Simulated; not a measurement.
# Co2Se4, PBE: a self-consistent calculation at fixed positions

Program: an electronic-structure code (development build), plane waves with its own PAW datasets. The cell is a known structure type with other elements put in, at an estimated volume. It was generated, and needn't be a real material.

## Input

Lengths are in Å, energies in eV and positions fractional. Keys for the starting density, mixing and convergence are left out.

```yaml
crystal:
  lattice:
    - [3.579666, 0.0, 0.0]
    - [0.0, 4.888154, 0.0]
    - [0.0, 0.0, 5.807506]
  atoms:
    - { symbol: Co, position: [0.0, 0.0, 0.0] }
    - { symbol: Co, position: [0.5, 0.5, 0.5] }
    - { symbol: Se, position: [0.0, 0.22, 0.36] }
    - { symbol: Se, position: [0.5, 0.28, 0.86] }
    - { symbol: Se, position: [0.0, 0.78, 0.64] }
    - { symbol: Se, position: [0.5, 0.72, 0.14] }
kpoints:
  mp_grid: { grid: [5, 4, 3], shift: [0.5, 0.5, 0.5] }
magnetization:
  spin_polarized: false
scf:
  occupations: { method: fermi_dirac }
  lower_state_search: "off"
hamiltonian:
  pseudopotentials: { kind: paw }
  xc: pbe
basis:
  ecutwfc: 420
```

## Result

- Free energy: -32130.3781 eV per cell, -5355.0630 eV per atom (its zero depends on the PAW datasets)
- Energy extrapolated to zero smearing: -32130.2872 eV per cell
- Valence electrons: 98
- k-points at the start of the run: 12
- Spin: not polarised

Electrons near each atom are the smooth valence density's integral over a sphere (radii in Å: Co 1.39, Se 1.40). The spheres may overlap, only waves up to 11 Å⁻¹ are summed, and the values aren't ionic charges.

| Atom | Electrons |
|---|---|
| Co 1 | 17.09 |
| Co 2 | 17.09 |
| Se 3 | 15.07 |
| Se 4 | 15.07 |
| Se 5 | 15.07 |
| Se 6 | 15.07 |

Long-wave Fourier components of the smooth valence density, as its integral over the cell times exp(-iG·r), in electrons:

| h k l | d, Å | Re | Im |
|---|---|---|---|
| 0 1 1 | 3.740 | 21.9 | 0.00 |
| 0 1 -1 | 3.740 | 21.9 | 0.00 |
| 1 0 1 | 3.047 | -2.43 | 0.00 |
| 1 0 -1 | 3.047 | -2.43 | 0.00 |
| 0 0 2 | 2.904 | 16.9 | 0.00 |
| 1 1 0 | 2.888 | 32.6 | 0.00 |
| 1 -1 0 | 2.888 | 32.6 | 0.00 |
| 1 1 1 | 2.586 | -29.5 | 0.00 |
| 1 1 -1 | 2.586 | 29.5 | 0.00 |
| 1 -1 1 | 2.586 | 29.5 | 0.00 |
| 1 -1 -1 | 2.586 | -29.5 | 0.00 |
| 0 1 2 | 2.497 | 36.7 | 0.00 |
| 0 1 -2 | 2.497 | -36.7 | 0.00 |
| 0 2 0 | 2.444 | -12.5 | 0.00 |

This state isn't known to be the ground state.
